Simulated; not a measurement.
# Bi2O6B2, r2SCAN: a self-consistent calculation at fixed positions

Program: an electronic-structure code (development build), plane waves with its own PAW datasets. The cell is a known structure type with other elements put in, at an estimated volume. It was generated, and needn't be a real material.

## Input

Lengths are in Å, energies in eV and positions fractional. Keys for the starting density, mixing and convergence are left out.

```yaml
crystal:
  lattice:
    - [2.629398, 4.554247, 0.0]
    - [-2.629398, 4.554247, 0.0]
    - [0.0, -3.036165, 5.454671]
  atoms:
    - { symbol: Bi, position: [0.0, 0.0, 0.0] }
    - { symbol: Bi, position: [0.5, 0.5, 0.5] }
    - { symbol: O, position: [0.95, 0.25, 0.75] }
    - { symbol: O, position: [0.55, 0.95, 0.75] }
    - { symbol: O, position: [0.25, 0.55, 0.75] }
    - { symbol: O, position: [0.05, 0.75, 0.25] }
    - { symbol: O, position: [0.45, 0.05, 0.25] }
    - { symbol: O, position: [0.75, 0.45, 0.25] }
    - { symbol: B, position: [0.25, 0.25, 0.75] }
    - { symbol: B, position: [0.75, 0.75, 0.25] }
kpoints:
  mp_grid: { grid: [4, 4, 4], shift: [0.0, 0.0, 0.5] }
magnetization:
  spin_polarized: false
scf:
  occupations: { method: fermi_dirac, width: 0.0928 }
  lower_state_search: "off"
hamiltonian:
  pseudopotentials: { kind: paw }
  xc: r2scan
basis:
  ecutwfc: 500
```

## Result

- Free energy: -28546.7196 eV per cell, -2854.6720 eV per atom (its zero depends on the PAW datasets)
- Energy extrapolated to zero smearing: -28546.7196 eV per cell
- Valence electrons: 72
- k-points at the start of the run: 10
- Spin: not polarised

Electrons near each atom are the smooth valence density's integral over a sphere (radii in Å: Bi 1.40, O 0.95, B 1.15). The spheres may overlap, only waves up to 11 Å⁻¹ are summed, and the values aren't ionic charges.

| Atom | Electrons |
|---|---|
| Bi 1 | 12.68 |
| Bi 2 | 12.68 |
| O 3 | 5.74 |
| O 4 | 5.74 |
| O 5 | 5.74 |
| O 6 | 5.74 |
| O 7 | 5.74 |
| O 8 | 5.74 |
| B 9 | 3.31 |
| B 10 | 3.31 |

Long-wave Fourier components of the smooth valence density, as the integral over the cell of the density times exp(-iG·r), in electrons:

| h k l | d, Å | Re | Im |
|---|---|---|---|
| 0 1 -1 | 3.979 | 12.7 | 0.00 |
| 1 0 -1 | 3.979 | 12.7 | 0.00 |
| 1 1 0 | 3.979 | 12.7 | 0.00 |
| 0 1 1 | 3.043 | 21.6 | 0.00 |
| 1 0 1 | 3.043 | 21.6 | 0.00 |
| 1 1 -2 | 3.043 | 21.6 | 0.00 |
| 0 0 2 | 2.727 | -13.0 | 0.00 |
| 1 -1 0 | 2.629 | 3.44 | 0.00 |
| 1 2 -1 | 2.629 | 3.44 | 0.00 |
| 2 1 -1 | 2.629 | 3.44 | 0.00 |
| 1 -1 1 | 2.369 | -18.5 | 0.00 |
| 1 -1 -1 | 2.369 | 18.5 | 0.00 |
| 1 2 0 | 2.369 | -18.5 | 0.00 |
| 1 2 -2 | 2.369 | 18.5 | 0.00 |

This state isn't known to be the ground state.
